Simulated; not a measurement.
# SnY2In8, PBE: a self-consistent calculation at fixed positions

Program: an electronic-structure code (development build), plane waves with its own PAW datasets. The cell is a known structure type with other elements put in, then strained and with its atoms displaced. It was generated, and needn't be a real material.

## Input

Lengths are in Å, energies in eV and positions fractional. Keys for the starting density, mixing and convergence are left out.

```yaml
crystal:
  lattice:
    - [4.92931, 0.260531, 0.033423]
    - [0.260531, 4.729806, -0.091241]
    - [0.087442, -0.238709, 12.711104]
  atoms:
    - { symbol: Sn, position: [0.986843, 0.990177, 0.521753] }
    - { symbol: "Y", position: [0.996492, 0.007405, 0.82495] }
    - { symbol: "Y", position: [0.036831, 0.989701, 0.201615] }
    - { symbol: In, position: [0.520953, 0.015018, 0.988561] }
    - { symbol: In, position: [0.011923, 0.455418, 0.008827] }
    - { symbol: In, position: [0.981209, 0.502367, 0.620989] }
    - { symbol: In, position: [0.474308, 0.027718, 0.612493] }
    - { symbol: In, position: [0.979698, 0.454402, 0.391213] }
    - { symbol: In, position: [0.590245, 0.003382, 0.376626] }
    - { symbol: In, position: [0.539676, 0.45972, 0.787096] }
    - { symbol: In, position: [0.527322, 0.487635, 0.190098] }
kpoints:
  mp_grid: { grid: [4, 4, 2], shift: [0.0, 0.5, 0.5] }
magnetization:
  spin_polarized: false
scf:
  occupations: { method: fermi_dirac }
  lower_state_search: "off"
hamiltonian:
  pseudopotentials: { kind: paw }
  xc: pbe
basis:
  ecutwfc: 420
```

## Result

- Free energy: -58503.9313 eV per cell, -5318.5392 eV per atom (its zero depends on the PAW datasets)
- Energy extrapolated to zero smearing: -58503.8413 eV per cell
- Valence electrons: 140
- k-points at the start of the run: 16
- Spin: not polarised

Electrons near each atom are the smooth valence density's integral over a sphere (radii in Å: Sn 1.40, Y 1.40, In 1.40). The spheres may overlap, only waves up to 11 Å⁻¹ are summed, and the values aren't ionic charges.

| Atom | Electrons |
|---|---|
| Sn 1 | 12.58 |
| Y 2 | 8.82 |
| Y 3 | 8.79 |
| In 4 | 11.40 |
| In 5 | 11.42 |
| In 6 | 11.64 |
| In 7 | 11.57 |
| In 8 | 11.55 |
| In 9 | 11.54 |
| In 10 | 11.45 |
| In 11 | 11.40 |

Long-wave Fourier components of the smooth valence density, as its integral over the cell times exp(-iG·r), in electrons:

| h k l | d, Å | Re | Im |
|---|---|---|---|
| 0 0 1 | 12.703 | -10.2 | 2.01 |
| 0 0 2 | 6.351 | 7.96 | -3.46 |
| 1 0 0 | 4.907 | 8.13 | 10.6 |
| 0 1 0 | 4.707 | 6.87 | -11.0 |
| 1 0 1 | 4.603 | -10.3 | -4.30 |
| 1 0 -1 | 4.552 | -14.0 | -3.69 |
| 0 1 -1 | 4.471 | -11.7 | -2.32 |
| 0 1 1 | 4.358 | -8.87 | -1.02 |
| 0 0 3 | 4.234 | 4.05 | 4.61 |
| 1 0 2 | 3.915 | 8.20 | -0.64 |
| 0 1 -2 | 3.855 | 11.9 | -5.37 |
| 1 0 -2 | 3.852 | 22.9 | -0.48 |
| 0 1 2 | 3.713 | 16.3 | 3.05 |
| 1 1 0 | 3.596 | -10.5 | 0.08 |

This state isn't known to be the ground state.
